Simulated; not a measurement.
# Bi2, a composed functional: a self-consistent calculation at fixed positions

Program: an electronic-structure code (development build), plane waves with its own PAW datasets. The cell is strained, with displaced atoms. It was generated, and needn't be a real material.

## Input

Lengths are in Å, energies in eV and positions fractional. Keys for the starting density, mixing and convergence are left out.

```yaml
crystal:
  lattice:
    - [2.293592, 3.98087, -0.002122]
    - [-2.344176, 4.010075, -0.00727]
    - [0.013432, -0.014148, 11.920405]
  atoms:
    - { symbol: Bi, position: [0.297525, 0.428253, 0.262599] }
    - { symbol: Bi, position: [0.711833, 0.67358, 0.74818] }
kpoints:
  mp_grid: { grid: [5, 5, 2], shift: [0.0, 0.0, 0.0] }
magnetization:
  spin_polarized: false
scf:
  occupations: { method: fermi_dirac, width: 0.0981 }
  lower_state_search: "off"
hamiltonian:
  pseudopotentials: { kind: paw }
  xc: { exchange: r2scan, correlation: pbe }
basis:
  ecutwfc: 500
```

## Result

- Free energy: -24812.4735 eV per cell, -12406.2367 eV per atom (its zero depends on the PAW datasets)
- Energy extrapolated to zero smearing: -24812.3321 eV per cell
- Valence electrons: 30
- k-points at the start of the run: 26
- Spin: not polarised

Electrons near each atom are the smooth valence density's integral over a sphere (radii in Å: Bi 1.40). The spheres may overlap, only waves up to 11 Å⁻¹ are summed, and the values aren't ionic charges.

| Atom | Electrons |
|---|---|
| Bi 1 | 12.55 |
| Bi 2 | 12.55 |

Long-wave Fourier components of the smooth valence density, as its integral over the cell times exp(-iG·r), in electrons:

| h k l | d, Å | Re | Im |
|---|---|---|---|
| 0 0 1 | 11.920 | -1.29 | 0.04 |
| 0 0 2 | 5.960 | -24.5 | 1.66 |
| 0 1 0 | 4.033 | -13.7 | 4.54 |
| 1 1 0 | 3.995 | -9.04 | 3.29 |
| 1 0 0 | 3.989 | -5.31 | 0.16 |
| 0 0 3 | 3.974 | 2.68 | -0.27 |
| 0 1 -1 | 3.824 | 13.6 | -3.99 |
| 0 1 1 | 3.817 | -12.1 | 4.45 |
| 1 1 -1 | 3.791 | -15.7 | 5.11 |
| 1 1 1 | 3.785 | 16.0 | -6.46 |
| 1 0 1 | 3.784 | -18.3 | 1.16 |
| 1 0 -1 | 3.782 | 18.8 | 0.08 |
| 0 1 -2 | 3.345 | 11.0 | -2.83 |
| 0 1 2 | 3.335 | 12.5 | -5.10 |

This state isn't known to be the ground state.
